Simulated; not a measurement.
# Gd2Ag4, PBE: a self-consistent calculation at fixed positions

Program: an electronic-structure code (development build), plane waves with its own PAW datasets. The cell is a known structure type with other elements put in, at an estimated volume. It was generated, and needn't be a real material.

## Input

Lengths are in Å, energies in eV and positions fractional. Keys for the starting density, mixing and convergence are left out.

```yaml
crystal:
  lattice:
    - [0.0, 3.69640353, 0.0]
    - [3.69640353, 0.0, 0.0]
    - [3.69640254, 3.69640254, -9.22992389]
  atoms:
    - { symbol: Gd, position: [0.0, 0.0, 0.0], spin: 7.0 }
    - { symbol: Gd, position: [0.0, 0.0, 0.5], spin: -7.0 }
    - { symbol: Ag, position: [0.333, 0.333, 0.167] }
    - { symbol: Ag, position: [0.333, 0.333, 0.667] }
    - { symbol: Ag, position: [0.667, 0.667, 0.333] }
    - { symbol: Ag, position: [0.667, 0.667, 0.833] }
kpoints:
  mp_grid: { grid: [5, 5, 2], shift: [0.0, 0.0, 0.0] }
magnetization:
  spin_polarized: true
scf:
  occupations: { method: fermi_dirac, width: 0.1267 }
hamiltonian:
  pseudopotentials: { kind: paw }
  xc: pbe
basis:
  ecutwfc: 420
```

## Result

- Free energy: -49028.4413 eV per cell, -8171.4069 eV per atom (its zero depends on the PAW datasets)
- Energy extrapolated to zero smearing: -49028.3459 eV per cell
- Valence electrons: 112
- k-points at the start of the run: 18
- Spin: collinear
- Total spin moment of the cell: about 0.0 μB

Electrons near each atom are the smooth valence density's integral over a sphere (radii in Å: Gd 1.40, Ag 1.40). The spheres may overlap, only waves up to 11 Å⁻¹ are summed, and the values aren't ionic charges. The spin moments are the program's own, from other spheres that don't overlap.

| Atom | Electrons | Spin moment, μB |
|---|---|---|
| Gd 1 | 15.76 | 6.95 |
| Gd 2 | 15.76 | -6.95 |
| Ag 3 | 18.13 | 0.00 |
| Ag 4 | 18.13 | 0.00 |
| Ag 5 | 18.13 | 0.00 |
| Ag 6 | 18.13 | 0.00 |

Long-wave Fourier components of the smooth valence density, as its integral over the cell times exp(-iG·r), in electrons:

| h k l | d, Å | Re | Im |
|---|---|---|---|
| 0 0 2 | 4.615 | -4.29 | 0.00 |
| 0 1 0 | 3.432 | -4.45 | 0.00 |
| 1 0 0 | 3.432 | -4.45 | 0.00 |
| 0 1 2 | 3.432 | -4.45 | 0.00 |
| 1 0 2 | 3.432 | -4.45 | 0.00 |
| 1 1 2 | 2.614 | 63.3 | 0.00 |
| 1 -1 0 | 2.614 | 63.3 | 0.00 |
| 0 1 4 | 2.365 | 57.1 | 0.00 |
| 1 0 4 | 2.365 | 57.1 | 0.00 |
| 0 1 -2 | 2.365 | 57.1 | 0.00 |
| 1 0 -2 | 2.365 | 57.1 | 0.00 |
| 0 0 4 | 2.308 | -3.74 | 0.00 |
| 1 1 0 | 2.274 | -3.86 | 0.00 |
| 1 1 4 | 2.274 | -3.85 | 0.00 |

This state isn't known to be the ground state.
